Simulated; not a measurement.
# La3Br3Ga, PBE: a self-consistent calculation at fixed positions

Program: an electronic-structure code (development build), plane waves with its own PAW datasets. The cell matches entry 1532436 of the Crystallography Open Database, at 1.029 times its volume per atom.

## Input

Lengths are in Å, energies in eV and positions fractional. Keys for the starting density, mixing and convergence are left out.

```yaml
crystal:
  lattice:
    - [6.132281, 0.0, 0.0]
    - [0.0, 6.132281, 0.0]
    - [0.0, 0.0, 6.132281]
  atoms:
    - { symbol: La, position: [0.5, 0.5, 0.0] }
    - { symbol: La, position: [0.0, 0.5, 0.5] }
    - { symbol: La, position: [0.5, 0.0, 0.5] }
    - { symbol: Br, position: [0.5, 0.0, 0.0] }
    - { symbol: Br, position: [0.0, 0.5, 0.0] }
    - { symbol: Br, position: [0.0, 0.0, 0.5] }
    - { symbol: Ga, position: [0.5, 0.5, 0.5] }
kpoints:
  mp_grid: { grid: [3, 3, 3], shift: [0.0, 0.0, 0.0] }
magnetization:
  spin_polarized: false
scf:
  occupations: { method: fermi_dirac }
  lower_state_search: "off"
hamiltonian:
  pseudopotentials: { kind: paw }
  xc: pbe
basis:
  ecutwfc: 420
```

## Result

- Free energy: -30892.8246 eV per cell, -4413.2607 eV per atom (its zero depends on the PAW datasets)
- Energy extrapolated to zero smearing: -30892.7789 eV per cell
- Valence electrons: 67
- k-points at the start of the run: 4
- Spin: not polarised

Electrons near each atom are the smooth valence density's integral over a sphere (radii in Å: La 1.40, Br 1.40, Ga 1.40). The spheres may overlap, only waves up to 11 Å⁻¹ are summed, and the values aren't ionic charges.

| Atom | Electrons |
|---|---|
| La 1 | 8.18 |
| La 2 | 8.18 |
| La 3 | 8.18 |
| Br 4 | 6.14 |
| Br 5 | 6.14 |
| Br 6 | 6.14 |
| Ga 7 | 12.10 |

Long-wave Fourier components of the smooth valence density, as its integral over the cell times exp(-iG·r), in electrons:

| h k l | d, Å | Re | Im |
|---|---|---|---|
| 0 0 1 | 6.132 | -14.6 | 0.00 |
| 0 1 0 | 6.132 | -14.6 | 0.00 |
| 1 0 0 | 6.132 | -14.6 | 0.00 |
| 1 1 1 | 3.541 | -5.71 | 0.00 |
| 1 1 -1 | 3.541 | -5.71 | 0.00 |
| 1 -1 1 | 3.541 | -5.71 | 0.00 |
| 1 -1 -1 | 3.541 | -5.71 | 0.00 |
| 0 0 2 | 3.066 | 30.5 | 0.00 |
| 0 2 0 | 3.066 | 30.5 | 0.00 |
| 2 0 0 | 3.066 | 30.5 | 0.00 |
| 0 1 2 | 2.742 | -9.42 | 0.00 |
| 0 1 -2 | 2.742 | -9.42 | 0.00 |
| 0 2 1 | 2.742 | -9.42 | 0.00 |
| 0 2 -1 | 2.742 | -9.42 | 0.00 |

This state isn't known to be the ground state.
